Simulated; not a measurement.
# Rb, a composed functional: a self-consistent calculation at fixed positions

Program: an electronic-structure code (development build), plane waves with its own PAW datasets. The system is an isolated atom, molecule or cluster in a periodic box.

## Input

Lengths are in Å, energies in eV and positions fractional. Keys for the starting density, mixing and convergence are left out.

```yaml
crystal:
  lattice:
    - [9.062677, 0.0, 0.0]
    - [0.0, 8.585444, 0.0]
    - [0.0, 0.0, 8.706218]
  atoms:
    - { symbol: Rb, position: [0.5, 0.5, 0.5], spin: -0.14 }
kpoints:
  mp_grid: { grid: [1, 1, 1], shift: [0.0, 0.0, 0.0] }
magnetization:
  spin_polarized: true
scf:
  occupations: { method: fermi_dirac, width: 0.0209 }
  lower_state_search: "off"
hamiltonian:
  pseudopotentials: { kind: paw }
  xc:
    exchange: { pbe: { weight: 1.0, kappa: 0.804, mu: 0.2227 } }
    correlation: pbe
basis:
  ecutwfc: 420
```

## Result

- Free energy: -3268.6241 eV per cell, -3268.6241 eV per atom (its zero depends on the PAW datasets)
- Valence electrons: 9
- Spin: collinear
- Total spin moment of the cell: about -1.0 μB

Electrons near each atom are the smooth valence density's integral over a sphere (radii in Å: Rb 1.40). The spheres may overlap, only waves up to 11 Å⁻¹ are summed, and the values aren't ionic charges. The spin moments are the program's own, from other spheres that don't overlap.

| Atom | Electrons | Spin moment, μB |
|---|---|---|
| Rb 1 | 7.42 | -0.80 |

Long-wave Fourier components of the smooth valence density, as its integral over the cell times exp(-iG·r), in electrons:

| h k l | d, Å | Re | Im |
|---|---|---|---|
| 1 0 0 | 9.063 | -7.90 | 0.00 |
| 0 0 1 | 8.706 | -7.80 | 0.00 |
| 0 1 0 | 8.585 | -7.77 | 0.00 |
| 1 0 1 | 6.279 | 7.07 | 0.00 |
| 1 0 -1 | 6.279 | 7.07 | 0.00 |
| 1 1 0 | 6.233 | 7.05 | 0.00 |
| 1 -1 0 | 6.233 | 7.05 | 0.00 |
| 0 1 1 | 6.113 | 6.98 | 0.00 |
| 0 1 -1 | 6.113 | 6.98 | 0.00 |
| 1 1 1 | 5.068 | -6.42 | 0.00 |
| 1 1 -1 | 5.068 | -6.42 | 0.00 |
| 1 -1 1 | 5.068 | -6.42 | 0.00 |
| 1 -1 -1 | 5.068 | -6.42 | 0.00 |
| 2 0 0 | 4.531 | 6.07 | 0.00 |

This state isn't known to be the ground state.
